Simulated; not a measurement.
# FeO3La, PBE +U: a self-consistent calculation at fixed positions

Program: an electronic-structure code (development build), plane waves with its own PAW datasets. The cell is a known structure type with other elements put in, at an estimated volume. It was generated, and needn't be a real material.

## Input

Lengths are in Å, energies in eV and positions fractional. Keys for the starting density, mixing and convergence are left out.

```yaml
crystal:
  lattice:
    - [4.03722258, 0.0, 0.0]
    - [0.0, 4.03722258, 0.0]
    - [0.0, 0.0, 4.03722258]
  atoms:
    - { symbol: Fe, position: [0.0, 0.0, 0.0], spin: 5.0 }
    - { symbol: O, position: [0.5, 0.0, 0.0] }
    - { symbol: O, position: [0.0, 0.5, 0.0] }
    - { symbol: O, position: [0.0, 0.0, 0.5] }
    - { symbol: La, position: [0.5, 0.5, 0.5] }
kpoints:
  mp_grid: { grid: [5, 5, 5], shift: [0.5, 0.5, 0.5] }
magnetization:
  spin_polarized: true
scf:
  occupations: { method: fermi_dirac, width: 0.0213 }
hamiltonian:
  pseudopotentials: { kind: paw }
  xc: pbe
  hubbard:
    projectors: all-electron-ortho-atomic
    sites: [{ species: Fe, l: d, u_eff: 2.83 }]
basis:
  ecutwfc: 420
```

## Result

- Free energy: -12435.3493 eV per cell, -2487.0699 eV per atom (its zero depends on the PAW datasets)
- Energy extrapolated to zero smearing: -12435.3484 eV per cell
- Valence electrons: 45
- k-points at the start of the run: 63 (the crystal's symmetry wasn't imposed)
- Spin: collinear
- Total spin moment of the cell: about 4.8 μB

Electrons near each atom are the smooth valence density's integral over a sphere (radii in Å: Fe 1.40, O 0.95, La 1.40). The spheres may overlap, only waves up to 11 Å⁻¹ are summed, and the values aren't ionic charges. The spin moments are the program's own, from other spheres that don't overlap.

| Atom | Electrons | Spin moment, μB |
|---|---|---|
| Fe 1 | 15.83 | 3.83 |
| O 2 | 5.66 | 0.19 |
| O 3 | 5.66 | 0.19 |
| O 4 | 5.66 | 0.19 |
| La 5 | 7.99 | 0.00 |

Eigenvalues of the Hubbard occupation matrices (spin up; spin down):

- Fe 1 3d: 0.98 0.98 1.00 1.00 1.00; 0.11 0.11 0.22 0.24 0.25

Long-wave Fourier components of the smooth valence density, as the integral over the cell of the density times exp(-iG·r), in electrons:

| h k l | d, Å | Re | Im |
|---|---|---|---|
| 0 0 1 | 4.037 | 12.1 | 0.00 |
| 0 1 0 | 4.037 | 12.1 | 0.00 |
| 1 0 0 | 4.037 | 12.1 | 0.00 |
| 0 1 1 | 2.855 | 10.1 | 0.00 |
| 0 1 -1 | 2.855 | 10.1 | 0.00 |
| 1 0 1 | 2.855 | 10.1 | 0.00 |
| 1 0 -1 | 2.855 | 10.1 | 0.00 |
| 1 1 0 | 2.855 | 10.1 | 0.00 |
| 1 -1 0 | 2.855 | 10.1 | 0.00 |
| 1 1 1 | 2.331 | -3.82 | 0.00 |
| 1 1 -1 | 2.331 | -3.82 | 0.00 |
| 1 -1 1 | 2.331 | -3.82 | 0.00 |
| 1 -1 -1 | 2.331 | -3.82 | 0.00 |
| 0 0 2 | 2.019 | 19.0 | 0.00 |

This state isn't known to be the ground state.
